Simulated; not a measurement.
# V2Mg2O6, PBE: a self-consistent calculation at fixed positions

Program: an electronic-structure code (development build), plane waves with its own PAW datasets. The cell matches entry 1527260 of the Crystallography Open Database, at 1.044 times its volume per atom.

## Input

Lengths are in Å, energies in eV and positions fractional. Keys for the starting density, mixing and convergence are left out.

```yaml
crystal:
  lattice:
    - [5.368305, 0.0, 0.0]
    - [2.684153, -5.082185, 0.0]
    - [0.0, 0.0, -5.315546]
  atoms:
    - { symbol: V, position: [0.3263, 0.3474, 0.0] }
    - { symbol: V, position: [0.6737, 0.6526, 0.0] }
    - { symbol: Mg, position: [0.1887, 0.6226, 0.5] }
    - { symbol: Mg, position: [0.8113, 0.3774, 0.5] }
    - { symbol: O, position: [0.5, 0.5, 0.752] }
    - { symbol: O, position: [0.0, 0.5, 0.248] }
    - { symbol: O, position: [0.5, 0.5, 0.248] }
    - { symbol: O, position: [0.0, 0.5, 0.752] }
    - { symbol: O, position: [0.0, 0.0, 0.5] }
    - { symbol: O, position: [0.5, 0.0, 0.0] }
kpoints:
  mp_grid: { grid: [4, 4, 4], shift: [0.0, 0.0, 0.5] }
magnetization:
  spin_polarized: false
scf:
  occupations: { method: fermi_dirac }
  lower_state_search: "off"
hamiltonian:
  pseudopotentials: { kind: paw }
  xc: pbe
basis:
  ecutwfc: 420
```

## Result

- Free energy: -13083.5153 eV per cell, -1308.3515 eV per atom (its zero depends on the PAW datasets)
- Energy extrapolated to zero smearing: -13083.3418 eV per cell
- Valence electrons: 82
- k-points at the start of the run: 14
- Spin: not polarised

Electrons near each atom are the smooth valence density's integral over a sphere (radii in Å: V 1.40, Mg 1.40, O 0.95). The spheres may overlap, only waves up to 11 Å⁻¹ are summed, and the values aren't ionic charges.

| Atom | Electrons |
|---|---|
| V 1 | 12.83 |
| V 2 | 12.83 |
| Mg 3 | 10.05 |
| Mg 4 | 10.05 |
| O 5 | 5.71 |
| O 6 | 5.71 |
| O 7 | 5.71 |
| O 8 | 5.71 |
| O 9 | 5.58 |
| O 10 | 5.73 |

Long-wave Fourier components of the smooth valence density, as the integral over the cell of the density times exp(-iG·r), in electrons:

| h k l | d, Å | Re | Im |
|---|---|---|---|
| 0 0 1 | 5.316 | 4.40 | 0.00 |
| 0 1 0 | 5.082 | -35.2 | 0.00 |
| 1 0 0 | 4.747 | -2.98 | 0.00 |
| 1 1 0 | 4.747 | -2.98 | 0.00 |
| 0 1 1 | 3.673 | -0.09 | 0.00 |
| 0 1 -1 | 3.673 | -0.09 | 0.00 |
| 1 0 1 | 3.541 | -24.0 | 0.00 |
| 1 0 -1 | 3.541 | -24.0 | 0.00 |
| 1 1 1 | 3.541 | -24.0 | 0.00 |
| 1 1 -1 | 3.541 | -24.0 | 0.00 |
| 1 2 0 | 2.865 | 3.06 | 0.00 |
| 1 -1 0 | 2.865 | 3.06 | 0.00 |
| 2 1 0 | 2.684 | 20.1 | 0.00 |
| 0 0 2 | 2.658 | 20.0 | 0.00 |

This state isn't known to be the ground state.
